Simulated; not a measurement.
# IrMn3N, PBE +U: a self-consistent calculation at fixed positions

Program: an electronic-structure code (development build), plane waves with its own PAW datasets. The cell is a slab in vacuum. It was generated, and needn't be a real material.

## Input

Lengths are in Å, energies in eV and positions fractional. Keys for the starting density, mixing and convergence are left out.

```yaml
crystal:
  lattice:
    - [5.601335, 0.0, 0.0]
    - [0.070988, 3.908977, 0.0]
    - [0.0, 0.0, 18.34500962]
  atoms:
    - { symbol: Ir, position: [0.114611, 0.994988, 0.4637566], spin: 1.0 }
    - { symbol: Mn, position: [0.866359, 0.524559, 0.53665873], spin: 4.5 }
    - { symbol: Mn, position: [0.359321, 0.505786, 0.53273428], spin: -4.5 }
    - { symbol: Mn, position: [0.62932, 0.011349, 0.46679412], spin: -4.5 }
    - { symbol: "N", position: [0.630913, 0.481552, 0.46334127] }
kpoints:
  mp_grid: { grid: [3, 5, 1], shift: [0.5, 0.0, 0.0] }
magnetization:
  spin_polarized: true
  magnetic_field: -67.7
scf:
  occupations: { method: fermi_dirac, width: 0.0136 }
hamiltonian:
  pseudopotentials: { kind: paw }
  xc: pbe
  hubbard:
    projectors: all-electron-ortho-atomic
    sites: [{ species: Mn, l: d, u_eff: 6.01 }]
efield:
  axis: 3
  dipole_correction: true
  amplitude: 0.074
basis:
  ecutwfc: 420
```

## Result

- Free energy: -24005.1493 eV per cell, -4801.0299 eV per atom (its zero depends on the PAW datasets)
- Energy extrapolated to zero smearing: -24005.1487 eV per cell
- Valence electrons: 67
- k-points at the start of the run: 8
- Spin: collinear
- Total spin moment of the cell: about -4.3 μB

Electrons near each atom are the smooth valence density's integral over a sphere (radii in Å: Ir 1.40, Mn 1.40, N 1.02). The spheres may overlap, only waves up to 11 Å⁻¹ are summed, and the values aren't ionic charges. The spin moments are the program's own, from other spheres that don't overlap.

| Atom | Electrons | Spin moment, μB |
|---|---|---|
| Ir 1 | 15.81 | 0.03 |
| Mn 2 | 14.36 | 3.65 |
| Mn 3 | 14.21 | -3.84 |
| Mn 4 | 14.61 | -3.49 |
| N 5 | 5.02 | 0.13 |

Long-wave Fourier components of the smooth valence density, as its integral over the cell times exp(-iG·r), in electrons:

| h k l | d, Å | Re | Im |
|---|---|---|---|
| 0 0 1 | 18.345 | -64.5 | -1.63 |
| 0 0 2 | 9.172 | 57.6 | 3.00 |
| 0 0 3 | 6.115 | -47.5 | -3.89 |
| 1 0 0 | 5.600 | -0.73 | 2.89 |
| 1 0 1 | 5.356 | 1.29 | -2.33 |
| 1 0 -1 | 5.356 | 0.35 | -3.30 |
| 1 0 2 | 4.780 | -2.03 | 1.60 |
| 1 0 -2 | 4.780 | -0.10 | 3.53 |
| 0 0 4 | 4.586 | 35.5 | 4.18 |
| 1 0 3 | 4.130 | 2.89 | -0.74 |
| 1 0 -3 | 4.130 | -0.12 | -3.60 |
| 0 1 0 | 3.909 | -3.38 | 1.32 |
| 0 1 1 | 3.823 | 2.62 | -10.3 |
| 0 1 -1 | 3.823 | 3.98 | 7.73 |

This state isn't known to be the ground state.
